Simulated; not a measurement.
# Pd7Sb4Pr3, PBE: a self-consistent calculation at fixed positions

Program: an electronic-structure code (development build), plane waves with its own PAW datasets. The cell is a known structure type with other elements put in, then strained and with its atoms displaced. It was generated, and needn't be a real material.

## Input

Lengths are in Å, energies in eV and positions fractional. Keys for the starting density, mixing and convergence are left out.

```yaml
crystal:
  lattice:
    - [-0.031792, 4.253057, 0.035153]
    - [8.224636, -2.187549, -0.063759]
    - [-1.710772, 2.073244, -8.037403]
  atoms:
    - { symbol: Pd, position: [0.032582, 0.708493, 0.661678] }
    - { symbol: Pd, position: [0.975336, 0.292209, 0.315543] }
    - { symbol: Sb, position: [0.176353, 0.311511, 0.971458] }
    - { symbol: Sb, position: [0.818693, 0.668557, 0.00994] }
    - { symbol: Pd, position: [0.362808, 0.602449, 0.841023] }
    - { symbol: Pd, position: [0.641034, 0.407486, 0.148574] }
    - { symbol: Pr, position: [0.163795, 0.669948, 0.293824] }
    - { symbol: Pr, position: [0.796903, 0.329332, 0.684089] }
    - { symbol: Pd, position: [0.528123, 0.49593, 0.494288] }
    - { symbol: Pr, position: [0.51311, 0.99958, 0.995506] }
    - { symbol: Sb, position: [0.373328, 0.135303, 0.401126] }
    - { symbol: Sb, position: [0.664028, 0.85285, 0.578203] }
    - { symbol: Pd, position: [0.158785, 0.051396, 0.731446] }
    - { symbol: Pd, position: [0.841614, 0.948266, 0.294756] }
kpoints:
  mp_grid: { grid: [5, 3, 3], shift: [0.5, 0.5, 0.0] }
magnetization:
  spin_polarized: false
scf:
  occupations: { method: fermi_dirac }
  lower_state_search: "off"
hamiltonian:
  pseudopotentials: { kind: paw }
  xc: pbe
basis:
  ecutwfc: 420
```

## Result

- Free energy: -95560.6663 eV per cell, -6825.7619 eV per atom (its zero depends on the PAW datasets)
- Energy extrapolated to zero smearing: -95559.9849 eV per cell
- Valence electrons: 225
- k-points at the start of the run: 23
- Spin: not polarised

Electrons near each atom are the smooth valence density's integral over a sphere (radii in Å: Pd 1.40, Sb 1.40, Pr 1.40). The spheres may overlap, only waves up to 11 Å⁻¹ are summed, and the values aren't ionic charges.

| Atom | Electrons |
|---|---|
| Pd 1 | 17.47 |
| Pd 2 | 17.44 |
| Sb 3 | 13.35 |
| Sb 4 | 13.37 |
| Pd 5 | 17.52 |
| Pd 6 | 17.53 |
| Pr 7 | 10.48 |
| Pr 8 | 10.45 |
| Pd 9 | 17.31 |
| Pr 10 | 10.37 |
| Sb 11 | 13.30 |
| Sb 12 | 13.33 |
| Pd 13 | 17.42 |
| Pd 14 | 17.47 |

Long-wave Fourier components of the smooth valence density, as its integral over the cell times exp(-iG·r), in electrons:

| h k l | d, Å | Re | Im |
|---|---|---|---|
| 0 0 1 | 8.064 | -12.4 | -0.69 |
| 0 1 0 | 8.041 | -15.4 | 0.39 |
| 0 1 -1 | 6.368 | 11.1 | -3.18 |
| 0 1 1 | 5.197 | -35.0 | -2.65 |
| 1 -1 1 | 4.035 | -0.03 | 4.71 |
| 1 0 0 | 4.032 | 5.78 | 5.14 |
| 0 0 2 | 4.032 | -10.8 | 4.84 |
| 0 2 0 | 4.021 | 3.10 | -1.78 |
| 1 -1 0 | 3.966 | 21.2 | -5.17 |
| 0 1 -2 | 3.934 | -30.2 | -3.22 |
| 0 2 -1 | 3.926 | -25.6 | -2.13 |
| 1 0 1 | 3.905 | 23.7 | -5.64 |
| 1 -2 1 | 3.367 | -1.52 | 4.36 |
| 1 0 -1 | 3.367 | -25.0 | -4.27 |

This state isn't known to be the ground state.
